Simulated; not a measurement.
# Zn2Cr4S8, r2SCAN: a self-consistent calculation at fixed positions

Program: an electronic-structure code (development build), plane waves with its own PAW datasets. The cell is strained, with displaced atoms. It was generated, and needn't be a real material.

## Input

Lengths are in Å, energies in eV and positions fractional. Keys for the starting density, mixing and convergence are left out.

```yaml
crystal:
  lattice:
    - [0.043554, 4.87549, 4.900292]
    - [5.040763, -0.002652, 4.946498]
    - [5.042874, 4.923807, -0.004763]
  atoms:
    - { symbol: Zn, position: [0.990081, 0.991659, 0.008093] }
    - { symbol: Zn, position: [0.247568, 0.251478, 0.248747] }
    - { symbol: Cr, position: [0.635884, 0.611239, 0.624253] }
    - { symbol: Cr, position: [0.1291, 0.627795, 0.617686] }
    - { symbol: Cr, position: [0.643857, 0.61396, 0.120062] }
    - { symbol: Cr, position: [0.622757, 0.122376, 0.627876] }
    - { symbol: S, position: [0.379232, 0.371457, 0.39922] }
    - { symbol: S, position: [0.413134, 0.864235, 0.853736] }
    - { symbol: S, position: [0.380433, 0.380354, 0.847608] }
    - { symbol: S, position: [0.866516, 0.401613, 0.866689] }
    - { symbol: S, position: [0.8548, 0.372837, 0.379505] }
    - { symbol: S, position: [0.858157, 0.858734, 0.876061] }
    - { symbol: S, position: [0.3838, 0.847366, 0.381027] }
    - { symbol: S, position: [0.876833, 0.861224, 0.398576] }
kpoints:
  mp_grid: { grid: [3, 3, 3], shift: [0.0, 0.0, 0.0] }
magnetization:
  spin_polarized: false
scf:
  occupations: { method: fermi_dirac }
  lower_state_search: "off"
hamiltonian:
  pseudopotentials: { kind: paw }
  xc: r2scan
basis:
  ecutwfc: 500
```

## Result

- Free energy: -27435.4946 eV per cell, -1959.6782 eV per atom (its zero depends on the PAW datasets)
- Energy extrapolated to zero smearing: -27435.1884 eV per cell
- Valence electrons: 128
- k-points at the start of the run: 14
- Spin: not polarised

Electrons near each atom are the smooth valence density's integral over a sphere (radii in Å: Zn 1.40, Cr 1.40, S 1.32). The spheres may overlap, only waves up to 11 Å⁻¹ are summed, and the values aren't ionic charges.

| Atom | Electrons |
|---|---|
| Zn 1 | 11.53 |
| Zn 2 | 11.61 |
| Cr 3 | 13.43 |
| Cr 4 | 13.54 |
| Cr 5 | 13.52 |
| Cr 6 | 13.55 |
| S 7 | 5.48 |
| S 8 | 5.46 |
| S 9 | 5.49 |
| S 10 | 5.51 |
| S 11 | 5.55 |
| S 12 | 5.54 |
| S 13 | 5.46 |
| S 14 | 5.51 |

Long-wave Fourier components of the smooth valence density, as the integral over the cell of the density times exp(-iG·r), in electrons:

| h k l | d, Å | Re | Im |
|---|---|---|---|
| 0 0 1 | 5.735 | -9.11 | 8.59 |
| 0 1 0 | 5.732 | -9.88 | 8.16 |
| 1 1 1 | 5.727 | -9.86 | -8.70 |
| 1 0 0 | 5.660 | -7.29 | 10.7 |
| 1 1 0 | 4.925 | -1.34 | 1.15 |
| 1 0 1 | 4.901 | 0.16 | -0.15 |
| 1 2 1 | 3.531 | 18.5 | 0.21 |
| 1 1 2 | 3.523 | 18.5 | 1.25 |
| 1 0 -1 | 3.501 | 18.4 | 4.64 |
| 0 1 -1 | 3.492 | 18.2 | 1.00 |
| 1 -1 0 | 3.490 | 18.0 | -2.90 |
| 2 1 1 | 3.456 | 18.2 | 0.74 |
| 1 2 2 | 3.027 | 22.4 | -19.6 |
| 0 1 2 | 3.019 | 18.7 | 22.6 |

This state isn't known to be the ground state. Spin polarisation was switched off, and a magnetic state may lie much lower.
